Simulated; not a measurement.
# EuF2, r2SCAN: a self-consistent calculation at fixed positions

Program: an electronic-structure code (development build), plane waves with its own PAW datasets. The cell is a known structure type with other elements put in, at an estimated volume. It was generated, and needn't be a real material.

## Input

Lengths are in Å, energies in eV and positions fractional. Keys for the starting density, mixing and convergence are left out.

```yaml
crystal:
  lattice:
    - [0.0, 2.90941452, 2.90941452]
    - [2.90941452, 0.0, 2.90941452]
    - [2.90941452, 2.90941452, 0.0]
  atoms:
    - { symbol: Eu, position: [0.0, 0.0, 0.0], spin: 7.0 }
    - { symbol: F, position: [0.25, 0.25, 0.25] }
    - { symbol: F, position: [0.75, 0.75, 0.75] }
kpoints:
  mp_grid: { grid: [5, 5, 5], shift: [0.0, 0.0, 0.0] }
magnetization:
  spin_polarized: true
scf:
  occupations: { method: fermi_dirac }
hamiltonian:
  pseudopotentials: { kind: paw }
  xc: r2scan
basis:
  ecutwfc: 500
```

## Result

- Free energy: -10406.2084 eV per cell, -3468.7361 eV per atom (its zero depends on the PAW datasets)
- Energy extrapolated to zero smearing: -10406.2041 eV per cell
- Valence electrons: 31
- k-points at the start of the run: 10
- Spin: collinear
- Total spin moment of the cell: about 7.0 μB

Electrons near each atom are the smooth valence density's integral over a sphere (radii in Å: Eu 1.40, F 0.96). The spheres may overlap, only waves up to 11 Å⁻¹ are summed, and the values aren't ionic charges. The spin moments are the program's own, from other spheres that don't overlap.

| Atom | Electrons | Spin moment, μB |
|---|---|---|
| Eu 1 | 14.83 | 6.78 |
| F 2 | 6.75 | -0.01 |
| F 3 | 6.75 | -0.01 |

Long-wave Fourier components of the smooth valence density, as its integral over the cell times exp(-iG·r), in electrons:

| h k l | d, Å | Re | Im |
|---|---|---|---|
| 0 0 1 | 3.360 | 10.8 | 0.00 |
| 0 1 0 | 3.360 | 10.8 | 0.00 |
| 1 0 0 | 3.360 | 10.8 | 0.00 |
| 1 1 1 | 3.360 | 10.8 | 0.00 |
| 0 1 1 | 2.909 | -1.34 | 0.00 |
| 1 0 1 | 2.909 | -1.34 | 0.00 |
| 1 1 0 | 2.909 | -1.34 | 0.00 |
| 0 1 -1 | 2.057 | 14.7 | 0.00 |
| 1 0 -1 | 2.057 | 14.7 | 0.00 |
| 1 1 2 | 2.057 | 14.7 | 0.00 |
| 1 2 1 | 2.057 | 14.7 | 0.00 |
| 1 -1 0 | 2.057 | 14.7 | 0.00 |
| 2 1 1 | 2.057 | 14.7 | 0.00 |
| 0 1 2 | 1.754 | 4.81 | 0.00 |

This state isn't known to be the ground state.
